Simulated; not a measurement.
# BaF6Cr, PBE with spin-orbit coupling: a self-consistent calculation at fixed positions

Program: an electronic-structure code (development build), plane waves with its own PAW datasets. The cell is strained, with displaced atoms. It was generated, and needn't be a real material.

## Input

Lengths are in Å, energies in eV and positions fractional. Keys for the starting density, mixing and convergence are left out.

```yaml
crystal:
  lattice:
    - [3.632231, 2.273277, 2.493804]
    - [-3.543451, 2.058171, 2.548341]
    - [-0.141897, -4.000303, 2.226618]
  atoms:
    - { symbol: Ba, position: [0.49762, 0.512481, 0.484702] }
    - { symbol: F, position: [0.257685, 0.867346, 0.254781] }
    - { symbol: F, position: [0.275846, 0.247145, 0.908889] }
    - { symbol: F, position: [0.887608, 0.27389, 0.260716] }
    - { symbol: F, position: [0.719314, 0.114223, 0.754212] }
    - { symbol: F, position: [0.106351, 0.73657, 0.734501] }
    - { symbol: F, position: [0.775286, 0.723806, 0.127486] }
    - { symbol: Cr, position: [0.992645, 0.975986, 0.998029] }
kpoints:
  mp_grid: { grid: [4, 4, 4], shift: [0.5, 0.0, 0.0] }
magnetization:
  noncollinear: true
  spin_orbit: true
scf:
  occupations: { method: fermi_dirac }
hamiltonian:
  pseudopotentials: { kind: paw_fr }
  xc: pbe
basis:
  ecutwfc: 420
```

## Result

- Free energy: -14188.3861 eV per cell, -1773.5483 eV per atom (its zero depends on the PAW datasets)
- Energy extrapolated to zero smearing: -14188.2124 eV per cell
- Valence electrons: 66
- k-points at the start of the run: 32
- Spin: spinor wavefunctions, with every site's spin moment under 0.01 μB

Electrons near each atom are the smooth valence density's integral over a sphere (radii in Å: Ba 1.40, F 0.96, Cr 1.40). The spheres may overlap, only waves up to 11 Å⁻¹ are summed, and the values aren't ionic charges.

| Atom | Electrons |
|---|---|
| Ba 1 | 7.37 |
| F 2 | 6.78 |
| F 3 | 6.69 |
| F 4 | 6.69 |
| F 5 | 6.73 |
| F 6 | 6.73 |
| F 7 | 6.74 |
| Cr 8 | 15.33 |

Long-wave Fourier components of the smooth valence density, as its integral over the cell times exp(-iG·r), in electrons:

| h k l | d, Å | Re | Im |
|---|---|---|---|
| 1 0 0 | 4.856 | 13.6 | 0.50 |
| 0 1 0 | 4.783 | 11.8 | 2.56 |
| 0 0 1 | 4.480 | 14.0 | -1.55 |
| 1 0 -1 | 3.651 | 10.7 | 1.45 |
| 1 -1 0 | 3.583 | 8.19 | -4.10 |
| 0 1 -1 | 3.463 | 9.71 | -2.33 |
| 1 1 0 | 3.256 | 15.0 | 3.22 |
| 0 1 1 | 3.105 | 16.1 | 1.84 |
| 1 0 1 | 3.023 | 14.7 | -1.28 |
| 1 1 -1 | 2.926 | 14.7 | 3.00 |
| 1 -1 -1 | 2.878 | 14.2 | -2.26 |
| 1 -1 1 | 2.724 | 14.1 | -3.39 |
| 2 0 0 | 2.428 | -6.41 | 2.55 |
| 1 1 1 | 2.415 | -18.1 | 2.21 |

A later search on this cell and these settings reached a state 104 meV per atom lower, so the state above isn't the ground state.
